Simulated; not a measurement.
# Rh3Ta, PBE0: a self-consistent calculation at fixed positions

Program: an electronic-structure code (development build), plane waves with its own PAW datasets. The cell is strained, with displaced atoms. It was generated, and needn't be a real material.

## Input

Lengths are in Å, energies in eV and positions fractional. Keys for the starting density, mixing and convergence are left out.

```yaml
crystal:
  lattice:
    - [3.841909, -0.005522, 0.015589]
    - [-0.005522, 3.900677, 0.014094]
    - [0.015589, 0.014094, 3.92917]
  atoms:
    - { symbol: Rh, position: [0.970659, 0.501965, 0.523684], spin: 1.0 }
    - { symbol: Rh, position: [0.507946, 0.057003, 0.563277], spin: -1.0 }
    - { symbol: Rh, position: [0.515792, 0.511369, 0.954269], spin: 1.0 }
    - { symbol: Ta, position: [0.963401, 0.078248, 0.978409] }
kpoints:
  mp_grid: { grid: [3, 3, 3], shift: [0, 0, 0] }
magnetization:
  spin_polarized: true
scf:
  occupations: { method: fermi_dirac, width: 0.13 }
hamiltonian:
  pseudopotentials: { kind: paw }
  xc: pbe0
basis:
  ecutwfc: 420
```

## Result

The hybrid ran on the mesh above. Its free energy and density were then corrected to a 5×5×5 mesh, by adding the change that a PBE run showed between the two meshes.

- Free energy: -29143.8408 eV per cell, -7285.9602 eV per atom (its zero depends on the PAW datasets)
- Valence electrons: 64
- k-points at the start of the run: 14
- Spin: collinear
- Total spin moment of the cell: about -0.1 μB

Electrons near each atom are the smooth valence density's integral over a sphere (radii in Å: Rh 1.40, Ta 1.40). The spheres may overlap, only waves up to 11 Å⁻¹ are summed, and the values aren't ionic charges. The spin moments are the program's own, from other spheres that don't overlap.

| Atom | Electrons | Spin moment, μB |
|---|---|---|
| Rh 1 | 16.71 | -0.02 |
| Rh 2 | 16.79 | -0.06 |
| Rh 3 | 16.80 | -0.05 |
| Ta 4 | 11.49 | 0.01 |

Long-wave Fourier components of the smooth valence density, as its integral over the cell times exp(-iG·r), in electrons:

| h k l | d, Å | Re | Im |
|---|---|---|---|
| 0 0 1 | 3.929 | -3.90 | 11.7 |
| 0 1 0 | 3.901 | -6.24 | -7.43 |
| 1 0 0 | 3.842 | -4.77 | 6.15 |
| 0 1 1 | 2.778 | -1.63 | 1.08 |
| 0 1 -1 | 2.758 | -4.71 | 0.91 |
| 1 0 1 | 2.758 | -5.30 | -4.34 |
| 1 -1 0 | 2.741 | -4.92 | -1.31 |
| 1 0 -1 | 2.736 | -3.44 | 4.37 |
| 1 1 0 | 2.733 | -3.47 | -0.97 |
| 1 1 1 | 2.255 | 25.3 | -5.12 |
| 1 -1 1 | 2.249 | 25.9 | 4.83 |
| 1 -1 -1 | 2.247 | 24.3 | 7.62 |
| 1 1 -1 | 2.232 | 25.9 | -2.66 |
| 0 0 2 | 1.964 | 19.2 | -2.14 |

This state isn't known to be the ground state.
